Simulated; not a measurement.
# Ni4Sb4, PBEsol with spin-orbit coupling: a self-consistent calculation at fixed positions

Program: an electronic-structure code (development build), plane waves with its own PAW datasets. The cell matches entry 9008903 of the Crystallography Open Database, at 0.999 times its volume per atom.

## Input

Lengths are in Å, energies in eV and positions fractional. Keys for the starting density, mixing and convergence are left out.

```yaml
crystal:
  lattice:
    - [1.96904595, 3.41048753, 0.0]
    - [5.90713784, -3.41048753, 0.0]
    - [0.0, 0.0, 5.13751074]
  atoms:
    - { symbol: Ni, position: [0.0, 0.0, 0.0], spin: 2, spin_axis: [-0.52937, -0.47264, 0.70454] }
    - { symbol: Ni, position: [0.5, 0.5, 0.0], spin: 2, spin_axis: [-0.52937, -0.47264, 0.70454] }
    - { symbol: Ni, position: [0.0, 0.0, 0.5], spin: 2, spin_axis: [-0.52937, -0.47264, 0.70454] }
    - { symbol: Ni, position: [0.5, 0.5, 0.5], spin: 2, spin_axis: [-0.52937, -0.47264, 0.70454] }
    - { symbol: Sb, position: [0.0, 0.33333, 0.25] }
    - { symbol: Sb, position: [0.5, 0.83333, 0.25] }
    - { symbol: Sb, position: [0.499995, 0.166665, 0.75] }
    - { symbol: Sb, position: [0.999995, 0.666665, 0.75] }
kpoints:
  mp_grid: { grid: [5, 3, 4], shift: [0.0, 0.0, 0.0] }
magnetization:
  noncollinear: true
  spin_orbit: true
scf:
  occupations: { method: cold, width: 0.0116 }
hamiltonian:
  pseudopotentials: { kind: paw_fr }
  xc: pbesol
basis:
  ecutwfc: 420
```

## Result

- Free energy: -48865.2714 eV per cell, -6108.1589 eV per atom (its zero depends on the PAW datasets)
- Energy extrapolated to zero smearing: -48865.2715 eV per cell
- Valence electrons: 132
- k-points at the start of the run: 31
- Spin: spinor wavefunctions
- Total spin moment of the cell: about (0.0, 0.0, 0.1) μB

Electrons near each atom are the smooth valence density's integral over a sphere (radii in Å: Ni 1.38, Sb 1.40). The spheres may overlap, only waves up to 11 Å⁻¹ are summed, and the values aren't ionic charges. The spin moments are the program's own, under a smooth weight round each atom that overlaps its neighbours', so an atom can show some of a neighbour's spin and they needn't add up to the total.

| Atom | Electrons | Spin moment (x, y, z), μB |
|---|---|---|
| Ni 1 | 17.93 | -0.01, -0.01, 0.01 |
| Ni 2 | 17.93 | -0.01, -0.01, 0.01 |
| Ni 3 | 17.93 | -0.01, 0.00, 0.01 |
| Ni 4 | 17.93 | -0.01, 0.00, 0.01 |
| Sb 5 | 13.25 | 0.00, 0.00, 0.00 |
| Sb 6 | 13.25 | 0.00, 0.00, 0.00 |
| Sb 7 | 13.25 | 0.00, 0.00, 0.00 |
| Sb 8 | 13.25 | 0.00, 0.00, 0.00 |

Long-wave Fourier components of the smooth valence density, as its integral over the cell times exp(-iG·r), in electrons:

| h k l | d, Å | Re | Im |
|---|---|---|---|
| 1 1 0 | 3.410 | 38.2 | 0.00 |
| 0 2 0 | 3.410 | 38.2 | 0.00 |
| 1 -1 0 | 3.410 | 38.2 | 0.00 |
| 1 1 1 | 2.841 | -29.2 | 0.00 |
| 1 1 -1 | 2.841 | 29.2 | 0.00 |
| 0 2 1 | 2.841 | 29.2 | 0.00 |
| 0 2 -1 | 2.841 | -29.2 | 0.00 |
| 1 -1 1 | 2.841 | 29.2 | 0.00 |
| 1 -1 -1 | 2.841 | -29.2 | 0.00 |
| 0 0 2 | 2.569 | 19.3 | 0.00 |
| 1 1 2 | 2.052 | 54.7 | 0.00 |
| 1 1 -2 | 2.052 | 54.7 | 0.00 |
| 0 2 2 | 2.052 | 54.7 | 0.00 |
| 0 2 -2 | 2.052 | 54.7 | 0.00 |

This state isn't known to be the ground state.
